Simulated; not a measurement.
# As6Li18, r2SCAN: a self-consistent calculation at fixed positions

Program: an electronic-structure code (development build), plane waves with its own PAW datasets. The cell is a slab in vacuum. It was generated, and needn't be a real material.

## Input

Lengths are in Å, energies in eV and positions fractional. Keys for the starting density, mixing and convergence are left out.

```yaml
crystal:
  lattice:
    - [8.071391, 0.0, 0.0]
    - [0.070871, -4.438347, 0.0]
    - [0.0, 0.0, 27.57605808]
  atoms:
    - { symbol: As, position: [0.245563, 0.461526, 0.31004441] }
    - { symbol: As, position: [0.237933, 0.919109, 0.45606028] }
    - { symbol: As, position: [0.181306, 0.427335, 0.58756938] }
    - { symbol: As, position: [0.739876, 0.876187, 0.35905687] }
    - { symbol: As, position: [0.681295, 0.403152, 0.49987855] }
    - { symbol: As, position: [0.648094, 0.905278, 0.63788223] }
    - { symbol: Li, position: [0.241837, 0.437033, 0.40055103] }
    - { symbol: Li, position: [0.20794, 0.872282, 0.55044898] }
    - { symbol: Li, position: [0.175744, 0.366833, 0.68112002] }
    - { symbol: Li, position: [0.714669, 0.419656, 0.40418286] }
    - { symbol: Li, position: [0.702463, 0.886965, 0.54167946] }
    - { symbol: Li, position: [0.708813, 0.394209, 0.6917616] }
    - { symbol: Li, position: [0.584699, 0.411734, 0.3082384] }
    - { symbol: Li, position: [0.562546, 0.940063, 0.45253339] }
    - { symbol: Li, position: [0.55579, 0.368632, 0.59097886] }
    - { symbol: Li, position: [0.107206, 0.93685, 0.35336292] }
    - { symbol: Li, position: [0.070526, 0.385842, 0.49500871] }
    - { symbol: Li, position: [0.041818, 0.929313, 0.6368365] }
    - { symbol: Li, position: [0.895039, 0.408541, 0.31507789] }
    - { symbol: Li, position: [0.871773, 0.857002, 0.44835631] }
    - { symbol: Li, position: [0.845196, 0.401681, 0.59526455] }
    - { symbol: Li, position: [0.39197, 0.960467, 0.35014425] }
    - { symbol: Li, position: [0.380656, 0.394351, 0.49246958] }
    - { symbol: Li, position: [0.349349, 0.919388, 0.64053951] }
kpoints:
  mp_grid: { grid: [3, 4, 1], shift: [0.0, 0.0, 0.0] }
magnetization:
  spin_polarized: false
scf:
  occupations: { method: fermi_dirac }
  lower_state_search: "off"
hamiltonian:
  pseudopotentials: { kind: paw }
  xc: r2scan
efield:
  axis: 3
  dipole_correction: true
  amplitude: -0.143
basis:
  ecutwfc: 500
```

## Result

- Free energy: -32892.7638 eV per cell, -1370.5318 eV per atom (its zero depends on the PAW datasets)
- Energy extrapolated to zero smearing: -32892.6564 eV per cell
- Valence electrons: 144
- k-points at the start of the run: 7
- Spin: not polarised

Electrons near each atom are the smooth valence density's integral over a sphere (radii in Å: As 1.40, Li 1.40). The spheres may overlap, only waves up to 11 Å⁻¹ are summed, and the values aren't ionic charges.

| Atom | Electrons |
|---|---|
| As 1 | 13.94 |
| As 2 | 14.10 |
| As 3 | 14.13 |
| As 4 | 14.08 |
| As 5 | 14.16 |
| As 6 | 14.07 |
| Li 7 | 2.76 |
| Li 8 | 2.93 |
| Li 9 | 2.48 |
| Li 10 | 2.80 |
| Li 11 | 2.81 |
| Li 12 | 2.41 |
| Li 13 | 2.47 |
| Li 14 | 2.71 |
| Li 15 | 2.71 |
| Li 16 | 2.60 |
| Li 17 | 2.59 |
| Li 18 | 2.56 |
| Li 19 | 2.48 |
| Li 20 | 2.56 |
| Li 21 | 2.57 |
| Li 22 | 2.61 |
| Li 23 | 2.80 |
| Li 24 | 2.68 |

Long-wave Fourier components of the smooth valence density, as its integral over the cell times exp(-iG·r), in electrons:

| h k l | d, Å | Re | Im |
|---|---|---|---|
| 0 0 1 | 27.576 | -106 | -11.1 |
| 0 0 2 | 13.788 | 26.7 | 5.12 |
| 0 0 3 | 9.192 | 25.4 | 10.9 |
| 1 0 0 | 8.070 | -8.33 | -2.96 |
| 1 0 1 | 7.745 | -0.71 | -1.14 |
| 1 0 -1 | 7.745 | 13.3 | 2.86 |
| 1 0 2 | 6.965 | 0.46 | 2.48 |
| 1 0 -2 | 6.965 | -4.45 | -1.01 |
| 0 0 4 | 6.894 | -21.4 | -14.2 |
| 1 0 3 | 6.065 | 7.16 | 4.85 |
| 1 0 -3 | 6.065 | -8.58 | 2.18 |
| 0 0 5 | 5.515 | -10.1 | -3.78 |
| 1 0 4 | 5.242 | -9.03 | -13.0 |
| 1 0 -4 | 5.242 | 7.15 | -2.45 |

This state isn't known to be the ground state.
